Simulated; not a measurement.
# Mg6Pd2, a composed functional: a self-consistent calculation at fixed positions

Program: an electronic-structure code (development build), plane waves with its own PAW datasets. The cell is a known structure type with other elements put in, at an estimated volume. It was generated, and needn't be a real material.

## Input

Lengths are in Å, energies in eV and positions fractional. Keys for the starting density, mixing and convergence are left out.

```yaml
crystal:
  lattice:
    - [4.539858, 0.0, 0.0]
    - [-2.269929, 3.931634, 0.0]
    - [0.0, 0.0, 8.277413]
  atoms:
    - { symbol: Mg, position: [0.3333, 0.6667, 0.583] }
    - { symbol: Mg, position: [0.6666, 0.3333, 0.083] }
    - { symbol: Mg, position: [0.3333, 0.6667, 0.917] }
    - { symbol: Mg, position: [0.6667, 0.3334, 0.417] }
    - { symbol: Pd, position: [0.0, 0.0, 0.25] }
    - { symbol: Pd, position: [0.0, 0.0, 0.75] }
    - { symbol: Mg, position: [0.3333, 0.6667, 0.25] }
    - { symbol: Mg, position: [0.6666, 0.3333, 0.75] }
kpoints:
  mp_grid: { grid: [5, 5, 2], shift: [0.0, 0.0, 0.0] }
magnetization:
  spin_polarized: false
scf:
  occupations: { method: cold, width: 0.1502 }
  lower_state_search: "off"
hamiltonian:
  pseudopotentials: { kind: paw }
  xc: { exchange: { rpw86: 0.13, rpbe: 0.87 }, correlation: pbe }
basis:
  ecutwfc: 420
```

## Result

- Free energy: -25536.5472 eV per cell, -3192.0684 eV per atom (its zero depends on the PAW datasets)
- Energy extrapolated to zero smearing: -25536.5490 eV per cell
- Valence electrons: 96
- k-points at the start of the run: 26
- Spin: not polarised

Electrons near each atom are the smooth valence density's integral over a sphere (radii in Å: Mg 1.40, Pd 1.40). The spheres may overlap, only waves up to 11 Å⁻¹ are summed, and the values aren't ionic charges.

| Atom | Electrons |
|---|---|
| Mg 1 | 9.03 |
| Mg 2 | 9.03 |
| Mg 3 | 9.03 |
| Mg 4 | 9.03 |
| Pd 5 | 17.30 |
| Pd 6 | 17.30 |
| Mg 7 | 9.28 |
| Mg 8 | 9.28 |

Long-wave Fourier components of the smooth valence density, as its integral over the cell times exp(-iG·r), in electrons:

| h k l | d, Å | Re | Im |
|---|---|---|---|
| 0 0 2 | 4.139 | -28.4 | 0.00 |
| 0 1 0 | 3.932 | 4.13 | 0.00 |
| 1 0 0 | 3.932 | 4.13 | -0.01 |
| 1 -1 0 | 3.932 | 4.12 | -0.01 |
| 0 1 1 | 3.551 | 0.09 | 0.00 |
| 0 1 -1 | 3.551 | -0.08 | 0.00 |
| 1 0 1 | 3.551 | -0.09 | 0.00 |
| 1 0 -1 | 3.551 | 0.08 | 0.00 |
| 1 -1 1 | 3.551 | 0.08 | 0.00 |
| 1 -1 -1 | 3.551 | -0.08 | 0.00 |
| 0 1 2 | 2.850 | -22.3 | 0.00 |
| 0 1 -2 | 2.850 | -22.3 | 0.00 |
| 1 0 2 | 2.850 | -22.3 | 0.00 |
| 1 0 -2 | 2.850 | -22.3 | 0.00 |

This state isn't known to be the ground state.
